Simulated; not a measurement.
# Tm4Sn2Zn10, r2SCAN +U: a self-consistent calculation at fixed positions

Program: an electronic-structure code (development build), plane waves with its own PAW datasets. The cell is a known structure type with other elements put in, at an estimated volume. It was generated, and needn't be a real material.

## Input

Lengths are in Å, energies in eV and positions fractional. Keys for the starting density, mixing and convergence are left out.

```yaml
crystal:
  lattice:
    - [4.332788, 0.0, 0.0]
    - [2.166394, -8.001524, 0.0]
    - [0.0, 0.0, -8.756566]
  atoms:
    - { symbol: Tm, position: [0.79454, 0.41092, 0.75] }
    - { symbol: Tm, position: [0.20546, 0.58908, 0.25] }
    - { symbol: Tm, position: [0.0, 0.0, 0.0] }
    - { symbol: Tm, position: [0.0, 0.0, 0.5] }
    - { symbol: Sn, position: [0.44396, 0.11208, 0.75] }
    - { symbol: Sn, position: [0.55604, 0.88792, 0.25] }
    - { symbol: Zn, position: [0.18546, 0.62908, 0.8919] }
    - { symbol: Zn, position: [0.81454, 0.37092, 0.3919] }
    - { symbol: Zn, position: [0.81454, 0.37092, 0.1081] }
    - { symbol: Zn, position: [0.18546, 0.62908, 0.6081] }
    - { symbol: Zn, position: [0.34409, 0.31182, 0.98378] }
    - { symbol: Zn, position: [0.65591, 0.68818, 0.48378] }
    - { symbol: Zn, position: [0.65591, 0.68818, 0.01622] }
    - { symbol: Zn, position: [0.34409, 0.31182, 0.51622] }
    - { symbol: Zn, position: [0.60342, 0.79316, 0.75] }
    - { symbol: Zn, position: [0.39658, 0.20684, 0.25] }
kpoints:
  mp_grid: { grid: [4, 3, 2], shift: [0.5, 0.5, 0.0] }
magnetization:
  spin_polarized: false
scf:
  occupations: { method: fermi_dirac }
hamiltonian:
  pseudopotentials: { kind: paw }
  xc: r2scan
  hubbard: { projectors: atomic, sites: [{ species: Tm, l: f, u_eff: 2.1 }] }
basis:
  ecutwfc: 500
```

## Result

- Free energy: -97025.3937 eV per cell, -6064.0871 eV per atom (its zero depends on the PAW datasets)
- Energy extrapolated to zero smearing: -97025.0777 eV per cell
- Valence electrons: 240
- k-points at the start of the run: 12
- Spin: not polarised

Electrons near each atom are the smooth valence density's integral over a sphere (radii in Å: Tm 1.40, Sn 1.40, Zn 1.40). The spheres may overlap, only waves up to 11 Å⁻¹ are summed, and the values aren't ionic charges.

| Atom | Electrons |
|---|---|
| Tm 1 | 20.88 |
| Tm 2 | 20.88 |
| Tm 3 | 20.80 |
| Tm 4 | 20.80 |
| Sn 5 | 12.57 |
| Sn 6 | 12.57 |
| Zn 7 | 11.47 |
| Zn 8 | 11.47 |
| Zn 9 | 11.47 |
| Zn 10 | 11.47 |
| Zn 11 | 11.56 |
| Zn 12 | 11.56 |
| Zn 13 | 11.56 |
| Zn 14 | 11.56 |
| Zn 15 | 11.38 |
| Zn 16 | 11.38 |

Eigenvalues of the Hubbard occupation matrices (for one spin):

- Tm 1 4f: 0.36 0.99 0.99 0.99 1.00 1.00 1.00
- Tm 2 4f: 0.36 0.99 0.99 0.99 1.00 1.00 1.00
- Tm 3 4f: 0.37 0.99 1.00 1.00 1.00 1.00 1.00
- Tm 4 4f: 0.37 0.99 1.00 1.00 1.00 1.00 1.00

Long-wave Fourier components of the smooth valence density, as its integral over the cell times exp(-iG·r), in electrons:

| h k l | d, Å | Re | Im |
|---|---|---|---|
| 0 1 0 | 8.002 | -16.2 | 0.00 |
| 0 1 1 | 5.907 | 0.74 | 0.00 |
| 0 1 -1 | 5.907 | -0.74 | 0.00 |
| 0 0 2 | 4.378 | 6.30 | 0.00 |
| 1 0 0 | 4.182 | 5.51 | 0.00 |
| 1 1 0 | 4.182 | 5.52 | 0.00 |
| 0 2 0 | 4.001 | 9.08 | 0.00 |
| 0 1 2 | 3.841 | 26.0 | 0.00 |
| 0 1 -2 | 3.841 | 26.0 | 0.00 |
| 1 0 1 | 3.774 | -13.6 | 0.00 |
| 1 0 -1 | 3.774 | 13.6 | 0.00 |
| 1 1 1 | 3.774 | 13.6 | 0.00 |
| 1 1 -1 | 3.774 | -13.6 | 0.00 |
| 0 2 1 | 3.639 | -1.28 | 0.00 |

This state isn't known to be the ground state.
